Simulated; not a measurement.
# B, a composed functional: a self-consistent calculation at fixed positions

Program: an electronic-structure code (development build), plane waves with its own PAW datasets. The system is an isolated atom, molecule or cluster in a periodic box.

## Input

Lengths are in Å, energies in eV and positions fractional. Keys for the starting density, mixing and convergence are left out.

```yaml
crystal:
  lattice:
    - [8.503389, 0.0, 0.0]
    - [0.0, 9.977727, 0.0]
    - [0.0, 0.0, 9.487209]
  atoms:
    - { symbol: B, position: [0.057, 0.745554, 0.91612] }
kpoints:
  mp_grid: { grid: [1, 1, 1], shift: [0.0, 0.0, 0.0] }
magnetization:
  spin_polarized: false
scf:
  occupations: { method: fermi_dirac, width: 0.0108 }
  lower_state_search: "off"
hamiltonian:
  pseudopotentials: { kind: paw }
  xc: { exchange: r2scan, correlation: pbe }
basis:
  ecutwfc: 500
```

## Result

- Free energy: -149.4777 eV per cell, -149.4777 eV per atom (its zero depends on the PAW datasets)
- Energy extrapolated to zero smearing: -149.4655 eV per cell
- Valence electrons: 3
- k-points at the start of the run: 1
- Spin: not polarised

Electrons near each atom are the smooth valence density's integral over a sphere (radii in Å: B 1.15). The spheres may overlap, only waves up to 11 Å⁻¹ are summed, and the values aren't ionic charges.

| Atom | Electrons |
|---|---|
| B 1 | 1.86 |

Long-wave Fourier components of the smooth valence density, as its integral over the cell times exp(-iG·r), in electrons:

| h k l | d, Å | Re | Im |
|---|---|---|---|
| 0 1 0 | 9.978 | -0.08 | 2.70 |
| 0 0 1 | 9.487 | 2.31 | 1.34 |
| 1 0 0 | 8.503 | 2.52 | -0.94 |
| 0 1 1 | 6.875 | -1.27 | 2.05 |
| 0 1 -1 | 6.875 | 1.15 | 2.12 |
| 1 1 0 | 6.472 | 0.79 | 2.30 |
| 1 -1 0 | 6.472 | -0.92 | -2.25 |
| 1 0 1 | 6.332 | 2.37 | 0.40 |
| 1 0 -1 | 6.332 | 1.52 | -1.86 |
| 1 1 1 | 5.346 | -0.43 | 2.14 |
| 1 1 -1 | 5.346 | 1.65 | 1.43 |
| 1 -1 1 | 5.346 | 0.31 | -2.16 |
| 1 -1 -1 | 5.346 | -1.72 | -1.33 |
| 0 2 0 | 4.989 | -2.00 | -0.11 |

A later search on this cell and these settings reached a state 56 meV per atom lower, so the state above isn't the ground state.
